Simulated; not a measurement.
# CaGe4, a composed functional: a self-consistent calculation at fixed positions

Program: an electronic-structure code (development build), plane waves with its own PAW datasets. The cell is a known structure type with other elements put in, then strained and with its atoms displaced. It was generated, and needn't be a real material.

## Input

Lengths are in Å, energies in eV and positions fractional. Keys for the starting density, mixing and convergence are left out.

```yaml
crystal:
  lattice:
    - [4.221816, 0.062192, 0.015068]
    - [-2.057048, 3.553346, -0.021308]
    - [0.025895, -0.027335, 7.401517]
  atoms:
    - { symbol: Ca, position: [0.002193, 0.02477, 0.047461] }
    - { symbol: Ge, position: [0.338369, 0.710388, 0.63376] }
    - { symbol: Ge, position: [0.642726, 0.386967, 0.402697] }
    - { symbol: Ge, position: [0.322009, 0.654652, 0.257614] }
    - { symbol: Ge, position: [0.73451, 0.395415, 0.761924] }
kpoints:
  mp_grid: { grid: [3, 3, 2], shift: [0, 0, 0] }
magnetization:
  spin_polarized: false
scf:
  occupations: { method: methfessel_paxton, width: 0.0214 }
hamiltonian:
  pseudopotentials: { kind: paw }
  xc:
    exchange: pbe
    correlation: pbe
    exx: { coeff: 0.277, omega: 0.198 }
basis:
  ecutwfc: 420
```

## Result

The hybrid ran on the mesh above. Its free energy and density were then corrected to a 5×5×3 mesh, by adding the change that a PBE run showed between the two meshes.

- Free energy: -19001.1351 eV per cell, -3800.2270 eV per atom (its zero depends on the PAW datasets)
- Valence electrons: 66
- k-points at the start of the run: 10
- Spin: not polarised

Electrons near each atom are the smooth valence density's integral over a sphere (radii in Å: Ca 1.40, Ge 1.40). The spheres may overlap, only waves up to 11 Å⁻¹ are summed, and the values aren't ionic charges.

| Atom | Electrons |
|---|---|
| Ca 1 | 8.46 |
| Ge 2 | 12.86 |
| Ge 3 | 12.87 |
| Ge 4 | 13.05 |
| Ge 5 | 12.98 |

Long-wave Fourier components of the smooth valence density, as its integral over the cell times exp(-iG·r), in electrons:

| h k l | d, Å | Re | Im |
|---|---|---|---|
| 0 0 1 | 7.401 | -10.5 | -0.41 |
| 0 0 2 | 3.701 | -13.6 | -1.63 |
| 1 0 0 | 3.685 | -11.6 | 0.23 |
| 1 -1 0 | 3.590 | -12.4 | -1.78 |
| 0 1 0 | 3.583 | -18.7 | 4.65 |
| 1 0 1 | 3.302 | 6.26 | 1.71 |
| 1 0 -1 | 3.296 | 22.9 | -0.96 |
| 1 -1 1 | 3.243 | 16.8 | -3.90 |
| 0 1 -1 | 3.235 | 9.89 | -1.37 |
| 1 -1 -1 | 3.217 | 3.97 | 10.1 |
| 0 1 1 | 3.215 | 16.2 | -4.28 |
| 1 0 2 | 2.614 | -7.26 | -1.46 |
| 1 0 -2 | 2.608 | 22.0 | 6.20 |
| 1 -1 2 | 2.590 | 28.9 | -1.42 |

This state isn't known to be the ground state.
